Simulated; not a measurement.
# Ga4Cl3BeTe4, r2SCAN: a self-consistent calculation at fixed positions

Program: an electronic-structure code (development build), plane waves with its own PAW datasets. The cell is a crystal's, with a point defect. It was generated, and needn't be a real material.

## Input

Lengths are in Å, energies in eV and positions fractional. Keys for the starting density, mixing and convergence are left out.

```yaml
crystal:
  lattice:
    - [5.855295, -0.169723, 0.030483]
    - [-0.41955, 14.438073, -0.326518]
    - [0.021263, -0.092136, 3.984296]
  atoms:
    - { symbol: Ga, position: [0.0394, 0.313516, 0.001864] }
    - { symbol: Ga, position: [0.970738, 0.683946, 0.977603] }
    - { symbol: Ga, position: [0.531043, 0.19158, 0.504729] }
    - { symbol: Ga, position: [0.474303, 0.818342, 0.522924] }
    - { symbol: Cl, position: [0.244577, 0.42933, 0.984752] }
    - { symbol: Cl, position: [0.750314, 0.574748, 4.2e-05] }
    - { symbol: Cl, position: [0.756075, 0.06905, 0.495365] }
    - { symbol: Be, position: [0.213286, 0.92732, 0.494022] }
    - { symbol: Te, position: [0.257533, 0.157572, 0.001614] }
    - { symbol: Te, position: [0.75461, 0.846085, 0.981233] }
    - { symbol: Te, position: [0.733456, 0.342108, 0.483659] }
    - { symbol: Te, position: [0.263831, 0.659889, 0.509811] }
kpoints:
  mp_grid: { grid: [3, 2, 5], shift: [0.5, 0.0, 0.5] }
magnetization:
  spin_polarized: false
scf:
  occupations: { method: fermi_dirac }
  lower_state_search: "off"
hamiltonian:
  pseudopotentials: { kind: paw }
  xc: r2scan
basis:
  ecutwfc: 500
```

## Result

- Free energy: -46488.3383 eV per cell, -3874.0282 eV per atom (its zero depends on the PAW datasets)
- Energy extrapolated to zero smearing: -46488.2918 eV per cell
- Valence electrons: 139
- k-points at the start of the run: 16
- Spin: not polarised

Electrons near each atom are the smooth valence density's integral over a sphere (radii in Å: Ga 1.40, Cl 1.28, Be 1.31, Te 1.40). The spheres may overlap, only waves up to 11 Å⁻¹ are summed, and the values aren't ionic charges.

| Atom | Electrons |
|---|---|
| Ga 1 | 12.33 |
| Ga 2 | 12.41 |
| Ga 3 | 12.27 |
| Ga 4 | 12.22 |
| Cl 5 | 6.36 |
| Cl 6 | 6.39 |
| Cl 7 | 6.20 |
| Be 8 | 1.22 |
| Te 9 | 14.20 |
| Te 10 | 14.16 |
| Te 11 | 14.20 |
| Te 12 | 14.21 |

Long-wave Fourier components of the smooth valence density, as its integral over the cell times exp(-iG·r), in electrons:

| h k l | d, Å | Re | Im |
|---|---|---|---|
| 0 1 0 | 14.409 | -4.05 | -2.30 |
| 0 2 0 | 7.204 | -43.0 | -2.55 |
| 1 0 0 | 5.848 | -2.33 | 4.28 |
| 1 -1 0 | 5.531 | -13.4 | 3.44 |
| 1 1 0 | 5.313 | -18.3 | 5.77 |
| 0 3 0 | 4.803 | -0.06 | -1.25 |
| 1 -2 0 | 4.674 | 28.2 | 4.18 |
| 1 2 0 | 4.417 | -23.9 | 2.91 |
| 0 0 1 | 3.981 | 3.78 | 4.17 |
| 0 1 -1 | 3.883 | 0.88 | 0.89 |
| 1 -3 0 | 3.821 | 40.1 | 2.22 |
| 0 1 1 | 3.793 | -9.16 | 2.05 |
| 1 3 0 | 3.611 | 29.5 | -0.47 |
| 0 4 0 | 3.602 | -34.4 | -2.57 |

This state isn't known to be the ground state.
